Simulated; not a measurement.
# Bi8F2, r2SCAN: a self-consistent calculation at fixed positions

Program: an electronic-structure code (development build), plane waves with its own PAW datasets. The cell is a known structure type with other elements put in, at an estimated volume. It was generated, and needn't be a real material.

## Input

Lengths are in Å, energies in eV and positions fractional. Keys for the starting density, mixing and convergence are left out.

```yaml
crystal:
  lattice:
    - [6.59003, 0.0, 0.0]
    - [0.0, 6.59003, 0.0]
    - [0.0, 0.0, 5.911645]
  atoms:
    - { symbol: Bi, position: [0.175, 0.675, 0.255] }
    - { symbol: Bi, position: [0.325, 0.175, 0.255] }
    - { symbol: Bi, position: [0.825, 0.325, 0.255] }
    - { symbol: Bi, position: [0.675, 0.825, 0.255] }
    - { symbol: Bi, position: [0.175, 0.325, 0.745] }
    - { symbol: Bi, position: [0.325, 0.825, 0.745] }
    - { symbol: Bi, position: [0.825, 0.675, 0.745] }
    - { symbol: Bi, position: [0.675, 0.175, 0.745] }
    - { symbol: F, position: [0.0, 0.0, 0.0] }
    - { symbol: F, position: [0.5, 0.5, 0.0] }
kpoints:
  mp_grid: { grid: [3, 3, 3], shift: [0.5, 0.5, 0.5] }
magnetization:
  spin_polarized: false
scf:
  occupations: { method: fermi_dirac }
  lower_state_search: "off"
hamiltonian:
  pseudopotentials: { kind: paw }
  xc: r2scan
basis:
  ecutwfc: 500
```

## Result

- Free energy: -100904.6525 eV per cell, -10090.4653 eV per atom (its zero depends on the PAW datasets)
- Energy extrapolated to zero smearing: -100904.5654 eV per cell
- Valence electrons: 134
- k-points at the start of the run: 6
- Spin: not polarised

Electrons near each atom are the smooth valence density's integral over a sphere (radii in Å: Bi 1.40, F 0.96). The spheres may overlap, only waves up to 11 Å⁻¹ are summed, and the values aren't ionic charges.

| Atom | Electrons |
|---|---|
| Bi 1 | 12.74 |
| Bi 2 | 12.74 |
| Bi 3 | 12.74 |
| Bi 4 | 12.74 |
| Bi 5 | 12.74 |
| Bi 6 | 12.74 |
| Bi 7 | 12.74 |
| Bi 8 | 12.74 |
| F 9 | 6.68 |
| F 10 | 6.68 |

Long-wave Fourier components of the smooth valence density, as its integral over the cell times exp(-iG·r), in electrons:

| h k l | d, Å | Re | Im |
|---|---|---|---|
| 0 0 1 | 5.912 | 10.1 | 0.00 |
| 1 1 0 | 4.660 | -5.54 | 0.00 |
| 1 -1 0 | 4.660 | -5.54 | 0.00 |
| 1 1 1 | 3.660 | 12.4 | 0.00 |
| 1 1 -1 | 3.660 | 12.4 | 0.00 |
| 1 -1 1 | 3.660 | 12.4 | 0.00 |
| 1 -1 -1 | 3.660 | 12.4 | 0.00 |
| 0 2 0 | 3.295 | -29.1 | 0.00 |
| 2 0 0 | 3.295 | -29.1 | 0.00 |
| 0 0 2 | 2.956 | -50.6 | 0.00 |
| 0 2 1 | 2.878 | 11.9 | 0.00 |
| 0 2 -1 | 2.878 | 11.9 | 0.00 |
| 2 0 1 | 2.878 | 11.9 | 0.00 |
| 2 0 -1 | 2.878 | 11.9 | 0.00 |

This state isn't known to be the ground state.
